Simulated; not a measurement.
# RbO2Cu, PBE: a self-consistent calculation at fixed positions

Program: an electronic-structure code (development build), plane waves with its own PAW datasets. The cell is a known structure type with other elements put in, at an estimated volume. It was generated, and needn't be a real material.

## Input

Lengths are in Å, energies in eV and positions fractional. Keys for the starting density, mixing and convergence are left out.

```yaml
crystal:
  lattice:
    - [1.885639, 3.266017, 0.0]
    - [-1.885639, 3.266017, 0.0]
    - [-1.885639, 1.088668, 7.111303]
  atoms:
    - { symbol: Rb, position: [0.5, 0.0, 0.5] }
    - { symbol: O, position: [0.104, 0.792, 0.312] }
    - { symbol: O, position: [0.896, 0.208, 0.688] }
    - { symbol: Cu, position: [0.0, 0.0, 0.0] }
kpoints:
  mp_grid: { grid: [6, 6, 3], shift: [0.0, 0.0, 0.5] }
magnetization:
  spin_polarized: false
scf:
  occupations: { method: fermi_dirac }
  lower_state_search: "off"
hamiltonian:
  pseudopotentials: { kind: paw }
  xc: pbe
basis:
  ecutwfc: 420
```

## Result

- Free energy: -11021.1199 eV per cell, -2755.2800 eV per atom (its zero depends on the PAW datasets)
- Energy extrapolated to zero smearing: -11020.9885 eV per cell
- Valence electrons: 40
- k-points at the start of the run: 34
- Spin: not polarised

Electrons near each atom are the smooth valence density's integral over a sphere (radii in Å: Rb 1.40, O 0.95, Cu 1.40). The spheres may overlap, only waves up to 11 Å⁻¹ are summed, and the values aren't ionic charges.

| Atom | Electrons |
|---|---|
| Rb 1 | 7.56 |
| O 2 | 5.35 |
| O 3 | 5.35 |
| Cu 4 | 17.91 |

Long-wave Fourier components of the smooth valence density, as the integral over the cell of the density times exp(-iG·r), in electrons:

| h k l | d, Å | Re | Im |
|---|---|---|---|
| 0 0 1 | 7.111 | 5.81 | 0.00 |
| 0 0 2 | 3.556 | 13.5 | 0.00 |
| 1 0 0 | 3.228 | 17.7 | 0.00 |
| 1 1 0 | 3.228 | 17.7 | 0.00 |
| 0 1 1 | 3.228 | 17.7 | 0.00 |
| 0 1 0 | 3.123 | 21.5 | 0.00 |
| 1 0 -1 | 3.123 | 21.5 | 0.00 |
| 1 1 1 | 3.123 | 21.5 | 0.00 |
| 1 0 1 | 2.785 | 10.6 | 0.00 |
| 0 1 2 | 2.785 | 10.6 | 0.00 |
| 1 1 -1 | 2.785 | 10.6 | 0.00 |
| 0 1 -1 | 2.594 | 2.34 | 0.00 |
| 1 0 -2 | 2.594 | 2.34 | 0.00 |
| 1 1 2 | 2.594 | 2.34 | 0.00 |

This state isn't known to be the ground state.
